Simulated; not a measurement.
# Cl8, HSE06: a self-consistent calculation at fixed positions

Program: an electronic-structure code (development build), plane waves with its own PAW datasets. The cell is a known structure type with other elements put in, then strained and with its atoms displaced. It was generated, and needn't be a real material.

## Input

Lengths are in Å, energies in eV and positions fractional. Keys for the starting density, mixing and convergence are left out.

```yaml
crystal:
  lattice:
    - [7.771593, -0.075374, 0.059405]
    - [-3.951072, 6.458681, -0.102356]
    - [0.034114, -0.048176, 4.274515]
  atoms:
    - { symbol: Cl, position: [0.315335, 0.667046, 0.265359] }
    - { symbol: Cl, position: [0.677548, 0.319733, 0.759253] }
    - { symbol: Cl, position: [0.342705, 0.27658, 0.232057] }
    - { symbol: Cl, position: [0.125685, 0.416904, 0.728241] }
    - { symbol: Cl, position: [0.69751, 0.08292, 0.2421] }
    - { symbol: Cl, position: [0.616917, 0.742995, 0.773485] }
    - { symbol: Cl, position: [0.908987, 0.611453, 0.24325] }
    - { symbol: Cl, position: [0.273849, 0.908125, 0.769776] }
kpoints:
  mp_grid: { grid: [2, 2, 3], shift: [0, 0, 0] }
magnetization:
  spin_polarized: false
scf:
  occupations: { method: fermi_dirac, width: 0.0256 }
hamiltonian:
  pseudopotentials: { kind: paw }
  xc: hse06
basis:
  ecutwfc: 420
```

## Result

The hybrid ran on the mesh above. Its free energy and density were then corrected to a 3×3×4 mesh, by adding the change that a PBE run showed between the two meshes.

- Free energy: -8630.1447 eV per cell, -1078.7681 eV per atom (its zero depends on the PAW datasets)
- Valence electrons: 56
- k-points at the start of the run: 8
- Spin: not polarised

Electrons near each atom are the smooth valence density's integral over a sphere (radii in Å: Cl 1.28). The spheres may overlap, only waves up to 11 Å⁻¹ are summed, and the values aren't ionic charges.

| Atom | Electrons |
|---|---|
| Cl 1 | 5.79 |
| Cl 2 | 5.78 |
| Cl 3 | 5.88 |
| Cl 4 | 5.88 |
| Cl 5 | 5.86 |
| Cl 6 | 5.90 |
| Cl 7 | 5.88 |
| Cl 8 | 5.87 |

Long-wave Fourier components of the smooth valence density, as its integral over the cell times exp(-iG·r), in electrons:

| h k l | d, Å | Re | Im |
|---|---|---|---|
| 1 -1 0 | 6.706 | -9.28 | 1.47 |
| 1 0 0 | 6.590 | -6.31 | -2.37 |
| 0 1 0 | 6.419 | -6.22 | 1.01 |
| 0 0 1 | 4.273 | 1.46 | -0.02 |
| 2 -1 0 | 3.885 | -0.88 | -3.90 |
| 1 -2 0 | 3.780 | 1.23 | 0.08 |
| 1 1 0 | 3.718 | -3.36 | 2.12 |
| 1 -1 1 | 3.645 | 0.21 | -1.78 |
| 0 1 -1 | 3.594 | 1.45 | -0.02 |
| 1 0 1 | 3.588 | -1.50 | -0.14 |
| 1 0 -1 | 3.583 | -0.66 | 1.64 |
| 1 -1 -1 | 3.564 | 0.90 | -0.71 |
| 0 1 1 | 3.521 | 0.26 | 0.48 |
| 2 -2 0 | 3.353 | -5.66 | 1.33 |

This state isn't known to be the ground state.
